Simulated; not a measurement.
# Ta2Se4Pd, revPBE with spin-orbit coupling: a self-consistent calculation at fixed positions

Program: an electronic-structure code (development build), plane waves with its own PAW datasets. The cell is a crystal's, with a point defect. It was generated, and needn't be a real material.

## Input

Lengths are in Å, energies in eV and positions fractional. Keys for the starting density, mixing and convergence are left out.

```yaml
crystal:
  lattice:
    - [3.76493, 0.041367, 0.12015]
    - [-1.84664, 3.058355, -0.068757]
    - [0.437733, -0.036522, 13.094239]
  atoms:
    - { symbol: Ta, position: [0.077715, 0.041877, 0.239728] }
    - { symbol: Ta, position: [0.968514, 0.036703, 0.76701] }
    - { symbol: Se, position: [0.310884, 0.642473, 0.396433] }
    - { symbol: Se, position: [0.613334, 0.334899, 0.858842] }
    - { symbol: Se, position: [0.304087, 0.56265, 0.097073] }
    - { symbol: Se, position: [0.701538, 0.398787, 0.631907] }
    - { symbol: Pd, position: [0.943488, 4.3e-05, 0.968761], spin: 1, spin_axis: [0.03341, -0.00279, 0.99944] }
kpoints:
  mp_grid: { grid: [6, 6, 2], shift: [0.0, 0.5, 0.5] }
magnetization:
  noncollinear: true
  spin_orbit: true
scf:
  occupations: { method: fermi_dirac }
hamiltonian:
  pseudopotentials: { kind: paw_fr }
  xc: revpbe
basis:
  ecutwfc: 420
```

## Result

- Free energy: -48803.3459 eV per cell, -6971.9066 eV per atom (its zero depends on the PAW datasets)
- Energy extrapolated to zero smearing: -48803.3003 eV per cell
- Valence electrons: 108
- k-points at the start of the run: 72
- Spin: spinor wavefunctions, with every site's spin moment under 0.01 μB

Electrons near each atom are the smooth valence density's integral over a sphere (radii in Å: Ta 1.40, Se 1.40, Pd 1.40). The spheres may overlap, only waves up to 11 Å⁻¹ are summed, and the values aren't ionic charges.

| Atom | Electrons |
|---|---|
| Ta 1 | 10.82 |
| Ta 2 | 11.42 |
| Se 3 | 14.81 |
| Se 4 | 15.70 |
| Se 5 | 15.23 |
| Se 6 | 15.00 |
| Pd 7 | 17.55 |

Long-wave Fourier components of the smooth valence density, as its integral over the cell times exp(-iG·r), in electrons:

| h k l | d, Å | Re | Im |
|---|---|---|---|
| 0 0 1 | 13.073 | 19.0 | 8.59 |
| 0 0 2 | 6.537 | -1.90 | 7.26 |
| 0 0 3 | 4.358 | 7.78 | -2.55 |
| 0 0 4 | 3.268 | -18.3 | 3.52 |
| 1 0 0 | 3.241 | 4.69 | -0.57 |
| 1 0 1 | 3.185 | -22.1 | -0.36 |
| 1 -1 0 | 3.175 | 12.6 | 4.89 |
| 1 -1 1 | 3.128 | 40.6 | 7.24 |
| 1 0 -1 | 3.108 | 40.4 | 2.41 |
| 0 1 0 | 3.078 | -6.78 | -6.61 |
| 1 -1 -1 | 3.045 | -6.21 | 4.55 |
| 0 1 -1 | 3.001 | -7.15 | -6.78 |
| 0 1 1 | 2.992 | 31.3 | -3.55 |
| 1 0 2 | 2.967 | -0.90 | -3.46 |

This state isn't known to be the ground state.
